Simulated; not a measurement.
# Li2V4O8, PBE +U: a self-consistent calculation at fixed positions

Program: an electronic-structure code (development build), plane waves with its own PAW datasets. The cell is a known structure type with other elements put in, at an estimated volume. It was generated, and needn't be a real material.

## Input

Lengths are in Å, energies in eV and positions fractional. Keys for the starting density, mixing and convergence are left out.

```yaml
crystal:
  lattice:
    - [0.0, 4.11376445, 4.11376445]
    - [4.11376445, 0.0, 4.11376445]
    - [4.11376445, 4.11376445, 0.0]
  atoms:
    - { symbol: Li, position: [0.0, 0.0, 0.0] }
    - { symbol: Li, position: [0.25, 0.25, 0.25] }
    - { symbol: V, position: [0.625, 0.625, 0.625] }
    - { symbol: V, position: [0.125, 0.625, 0.625] }
    - { symbol: V, position: [0.625, 0.625, 0.125] }
    - { symbol: V, position: [0.625, 0.125, 0.625] }
    - { symbol: O, position: [0.387, 0.387, 0.387] }
    - { symbol: O, position: [0.411, 0.863, 0.863] }
    - { symbol: O, position: [0.387, 0.387, 0.839] }
    - { symbol: O, position: [0.863, 0.411, 0.863] }
    - { symbol: O, position: [0.839, 0.387, 0.387] }
    - { symbol: O, position: [0.863, 0.863, 0.863] }
    - { symbol: O, position: [0.387, 0.839, 0.387] }
    - { symbol: O, position: [0.863, 0.863, 0.411] }
kpoints:
  mp_grid: { grid: [4, 4, 4], shift: [0.0, 0.0, 0.0] }
magnetization:
  spin_polarized: true
scf:
  occupations: { method: fermi_dirac }
hamiltonian:
  pseudopotentials: { kind: paw }
  xc: pbe
  hubbard:
    projectors: all-electron-ortho-atomic
    sites:
      - { species: V, l: d, u_eff: 6.02 }
      - { species: O, l: p, u_eff: 4.34 }
basis:
  ecutwfc: 420
```

## Result

- Free energy: -16579.9864 eV per cell, -1184.2847 eV per atom (its zero depends on the PAW datasets)
- Energy extrapolated to zero smearing: -16579.9864 eV per cell
- Valence electrons: 106
- k-points at the start of the run: 36 (the crystal's symmetry wasn't imposed)
- Spin: collinear
- Total spin moment of the cell: about 0.0 μB

Electrons near each atom are the smooth valence density's integral over a sphere (radii in Å: Li 1.40, V 1.40, O 0.95). The spheres may overlap, only waves up to 11 Å⁻¹ are summed, and the values aren't ionic charges. The spin moments are the program's own, from other spheres that don't overlap.

| Atom | Electrons | Spin moment, μB |
|---|---|---|
| Li 1 | 3.64 | 0.00 |
| Li 2 | 3.64 | 0.00 |
| V 3 | 13.16 | 1.52 |
| V 4 | 13.16 | -1.52 |
| V 5 | 12.99 | 0.87 |
| V 6 | 12.99 | -0.87 |
| O 7 | 5.86 | -0.01 |
| O 8 | 5.86 | 0.01 |
| O 9 | 5.87 | 0.03 |
| O 10 | 5.87 | -0.03 |
| O 11 | 5.86 | 0.01 |
| O 12 | 5.86 | -0.01 |
| O 13 | 5.87 | -0.03 |
| O 14 | 5.87 | 0.03 |

Long-wave Fourier components of the smooth valence density, as its integral over the cell times exp(-iG·r), in electrons:

| h k l | d, Å | Re | Im |
|---|---|---|---|
| 0 0 1 | 4.750 | -15.8 | 15.8 |
| 0 1 0 | 4.750 | -15.8 | 15.8 |
| 1 0 0 | 4.750 | -15.7 | 15.7 |
| 1 1 1 | 4.750 | -15.7 | -15.7 |
| 0 1 1 | 4.114 | 0.00 | -0.27 |
| 0 1 -1 | 2.909 | 4.90 | 0.00 |
| 1 0 -1 | 2.909 | 4.63 | 0.00 |
| 1 1 2 | 2.909 | 4.62 | 0.00 |
| 1 2 1 | 2.909 | 4.63 | 0.00 |
| 1 -1 0 | 2.909 | 4.62 | 0.00 |
| 2 1 1 | 2.909 | 4.20 | 0.00 |
| 0 1 2 | 2.481 | 10.8 | 10.8 |
| 0 2 1 | 2.481 | 10.8 | 10.8 |
| 1 0 2 | 2.481 | 10.6 | 10.6 |

This state isn't known to be the ground state.
